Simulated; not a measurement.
# Cu4Ge4Ce4, r2SCAN: a self-consistent calculation at fixed positions

Program: an electronic-structure code (development build), plane waves with its own PAW datasets. The cell matches entry 1533361 of the Crystallography Open Database, at 1.038 times its volume per atom.

## Input

Lengths are in Å, energies in eV and positions fractional. Keys for the starting density, mixing and convergence are left out.

```yaml
crystal:
  lattice:
    - [4.35569018, 0.0, 8.01783136]
    - [-2.17784509, 3.77213704, 0.0]
    - [4.35569018, 0.0, -8.01783136]
  atoms:
    - { symbol: Cu, position: [0.29165, 0.6667, 0.04165] }
    - { symbol: Cu, position: [0.79165, 0.6667, 0.54165] }
    - { symbol: Cu, position: [0.2083, 0.3333, 0.4583] }
    - { symbol: Cu, position: [0.7083, 0.3333, 0.9583] }
    - { symbol: Ge, position: [0.04165, 0.6667, 0.29165] }
    - { symbol: Ge, position: [0.54165, 0.6667, 0.79165] }
    - { symbol: Ge, position: [0.4583, 0.3333, 0.2083] }
    - { symbol: Ge, position: [0.9583, 0.3333, 0.7083] }
    - { symbol: Ce, position: [0.0, 0.0, 0.0] }
    - { symbol: Ce, position: [0.5, 0.0, 0.5] }
    - { symbol: Ce, position: [0.25, 0.0, 0.75] }
    - { symbol: Ce, position: [0.75, 0.0, 0.25] }
kpoints:
  mp_grid: { grid: [3, 5, 3], shift: [0.0, 0.5, 0.0] }
magnetization:
  spin_polarized: true
scf:
  occupations: { method: fermi_dirac }
hamiltonian:
  pseudopotentials: { kind: paw }
  xc: r2scan
basis:
  ecutwfc: 500
```

## Result

- Free energy: -70103.6818 eV per cell, -5841.9735 eV per atom (its zero depends on the PAW datasets)
- Energy extrapolated to zero smearing: -70103.5781 eV per cell
- Valence electrons: 180
- k-points at the start of the run: 16
- Spin: collinear
- Total spin moment of the cell: about 4.0 μB

Electrons near each atom are the smooth valence density's integral over a sphere (radii in Å: Cu 1.40, Ge 1.40, Ce 1.40). The spheres may overlap, only waves up to 11 Å⁻¹ are summed, and the values aren't ionic charges. The spin moments are the program's own, from other spheres that don't overlap.

| Atom | Electrons | Spin moment, μB |
|---|---|---|
| Cu 1 | 18.62 | -0.01 |
| Cu 2 | 18.62 | -0.01 |
| Cu 3 | 18.62 | -0.01 |
| Cu 4 | 18.62 | -0.01 |
| Ge 5 | 13.14 | -0.02 |
| Ge 6 | 13.14 | -0.02 |
| Ge 7 | 13.14 | -0.02 |
| Ge 8 | 13.14 | -0.02 |
| Ce 9 | 9.28 | 0.96 |
| Ce 10 | 9.28 | 0.96 |
| Ce 11 | 9.28 | 0.96 |
| Ce 12 | 9.28 | 0.96 |

Long-wave Fourier components of the smooth valence density, as its integral over the cell times exp(-iG·r), in electrons:

| h k l | d, Å | Re | Im |
|---|---|---|---|
| 2 0 -2 | 4.009 | -83.0 | 0.00 |
| 1 0 1 | 3.772 | -28.8 | -0.02 |
| 1 -1 1 | 3.772 | -28.8 | -0.02 |
| 0 1 0 | 3.772 | -28.7 | 0.00 |
| 0 0 2 | 3.413 | 17.1 | 0.01 |
| 0 1 -2 | 3.413 | -17.1 | 0.01 |
| 2 0 0 | 3.413 | -17.1 | -0.01 |
| 2 -1 0 | 3.413 | 17.1 | 0.01 |
| 1 1 -1 | 3.413 | 17.1 | 0.00 |
| 1 -1 -1 | 3.413 | -17.1 | 0.00 |
| 3 -1 -1 | 2.747 | 61.9 | 0.01 |
| 1 0 -3 | 2.747 | 61.9 | -0.01 |
| 1 1 -3 | 2.747 | 61.9 | -0.01 |
| 3 0 -1 | 2.747 | 61.9 | 0.01 |

This state isn't known to be the ground state. An open f shell has many self-consistent states, and a run often ends in a higher one.
